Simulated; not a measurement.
# Cl7BI3, PBE: a self-consistent calculation at fixed positions

Program: an electronic-structure code (development build), plane waves with its own PAW datasets. The cell is a crystal's, with a point defect. It was generated, and needn't be a real material.

## Input

Lengths are in Å, energies in eV and positions fractional. Keys for the starting density, mixing and convergence are left out.

```yaml
crystal:
  lattice:
    - [6.783503, -0.004169, 0.021133]
    - [0.992411, 6.871988, 0.041308]
    - [0.953406, 0.119622, 7.487343]
  atoms:
    - { symbol: Cl, position: [0.499954, 0.23777, 0.921988] }
    - { symbol: Cl, position: [0.483016, 0.741876, 0.093305] }
    - { symbol: Cl, position: [0.828283, 0.225784, 0.501319] }
    - { symbol: Cl, position: [0.168634, 0.770185, 0.501301] }
    - { symbol: Cl, position: [0.725243, 0.70661, 0.424724] }
    - { symbol: Cl, position: [0.275753, 0.32334, 0.552741] }
    - { symbol: B, position: [0.02336, 0.490973, 0.494812] }
    - { symbol: I, position: [0.987741, 0.003449, 0.991046] }
    - { symbol: I, position: [0.66492, 0.230554, 0.175793] }
    - { symbol: I, position: [0.335567, 0.764947, 0.838017] }
    - { symbol: Cl, position: [0.095576, 0.475034, 0.190437] }
kpoints:
  mp_grid: { grid: [3, 3, 3], shift: [0.5, 0.5, 0.5] }
magnetization:
  spin_polarized: true
scf:
  occupations: { method: fermi_dirac, width: 0.1319 }
hamiltonian:
  pseudopotentials: { kind: paw }
  xc: pbe
total_charge: 1
basis:
  ecutwfc: 420
```

## Result

- Free energy: -30252.6851 eV per cell, -2750.2441 eV per atom (its zero depends on the PAW datasets)
- Energy extrapolated to zero smearing: -30252.4035 eV per cell
- Valence electrons: 102
- k-points at the start of the run: 14
- Spin: collinear, with every site's spin moment under 0.01 μB

Electrons near each atom are the smooth valence density's integral over a sphere (radii in Å: Cl 1.28, B 1.15, I 1.40). The spheres may overlap, only waves up to 11 Å⁻¹ are summed, and the values aren't ionic charges.

| Atom | Electrons |
|---|---|
| Cl 1 | 6.13 |
| Cl 2 | 6.17 |
| Cl 3 | 6.02 |
| Cl 4 | 6.02 |
| Cl 5 | 5.96 |
| Cl 6 | 6.11 |
| B 7 | 2.09 |
| I 8 | 14.94 |
| I 9 | 14.90 |
| I 10 | 14.95 |
| Cl 11 | 6.02 |

Long-wave Fourier components of the smooth valence density, as its integral over the cell times exp(-iG·r), in electrons:

| h k l | d, Å | Re | Im |
|---|---|---|---|
| 0 0 1 | 7.484 | 16.6 | -6.96 |
| 0 1 0 | 6.871 | 7.30 | -0.91 |
| 1 0 0 | 6.662 | -0.98 | -3.20 |
| 1 0 1 | 5.317 | 15.0 | -3.76 |
| 1 1 0 | 5.153 | 29.9 | 4.80 |
| 0 1 1 | 5.117 | 2.58 | 5.99 |
| 0 1 -1 | 5.008 | 31.9 | -5.55 |
| 1 0 -1 | 4.693 | -26.6 | 1.76 |
| 1 1 1 | 4.487 | 30.3 | 5.17 |
| 1 -1 0 | 4.483 | -14.7 | 6.52 |
| 1 1 -1 | 4.036 | 12.7 | -4.70 |
| 1 -1 1 | 3.970 | -1.67 | 5.25 |
| 0 0 2 | 3.742 | 17.0 | -0.23 |
| 1 -1 -1 | 3.732 | 2.12 | -2.19 |

This state isn't known to be the ground state.
